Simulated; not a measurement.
# Tl3Pt3, a composed functional: a self-consistent calculation at fixed positions

Program: an electronic-structure code (development build), plane waves with its own PAW datasets. The cell is strained, with displaced atoms. It was generated, and needn't be a real material.

## Input

Lengths are in Å, energies in eV and positions fractional. Keys for the starting density, mixing and convergence are left out.

```yaml
crystal:
  lattice:
    - [2.883616, 4.99858, 0.0536]
    - [-2.822727, 4.963425, -0.004419]
    - [0.048019, 0.023501, 4.730227]
  atoms:
    - { symbol: Tl, position: [0.495529, 0.502593, 0.989285] }
    - { symbol: Tl, position: [0.504431, 0.995961, 0.001465] }
    - { symbol: Tl, position: [0.988149, 0.511969, 0.001174] }
    - { symbol: Pt, position: [0.007421, 0.991907, 0.989804] }
    - { symbol: Pt, position: [0.329323, 0.333086, 0.503963] }
    - { symbol: Pt, position: [0.657949, 0.670834, 0.505282] }
kpoints:
  mp_grid: { grid: [4, 4, 4], shift: [0.5, 0.0, 0.0] }
magnetization:
  spin_polarized: false
scf:
  occupations: { method: fermi_dirac, width: 0.0151 }
  lower_state_search: "off"
hamiltonian:
  pseudopotentials: { kind: paw }
  xc: { exchange: r2scan, correlation: pbesol }
basis:
  ecutwfc: 500
```

## Result

- Free energy: -72066.5740 eV per cell, -12011.0957 eV per atom (its zero depends on the PAW datasets)
- Energy extrapolated to zero smearing: -72066.5716 eV per cell
- Valence electrons: 93
- k-points at the start of the run: 32
- Spin: not polarised

Electrons near each atom are the smooth valence density's integral over a sphere (radii in Å: Tl 1.40, Pt 1.40). The spheres may overlap, only waves up to 11 Å⁻¹ are summed, and the values aren't ionic charges.

| Atom | Electrons |
|---|---|
| Tl 1 | 11.49 |
| Tl 2 | 11.49 |
| Tl 3 | 11.48 |
| Pt 4 | 16.91 |
| Pt 5 | 16.86 |
| Pt 6 | 16.89 |

Long-wave Fourier components of the smooth valence density, as its integral over the cell times exp(-iG·r), in electrons:

| h k l | d, Å | Re | Im |
|---|---|---|---|
| 1 1 0 | 4.981 | -9.89 | -0.19 |
| 1 0 0 | 4.977 | -10.3 | -0.56 |
| 0 1 0 | 4.925 | -9.50 | 2.10 |
| 0 0 1 | 4.729 | 14.5 | 2.27 |
| 1 0 1 | 3.467 | 16.9 | 0.40 |
| 1 1 1 | 3.446 | 16.6 | 1.58 |
| 0 1 -1 | 3.433 | 16.4 | 1.53 |
| 1 1 -1 | 3.413 | 16.3 | -0.56 |
| 1 0 -1 | 3.390 | 16.6 | 0.62 |
| 0 1 1 | 3.390 | 15.9 | 1.28 |
| 2 1 0 | 2.885 | 24.9 | 0.01 |
| 1 2 0 | 2.855 | 24.7 | 0.29 |
| 1 -1 0 | 2.853 | 24.7 | -0.29 |
| 2 2 0 | 2.490 | 16.5 | -0.30 |

This state isn't known to be the ground state.
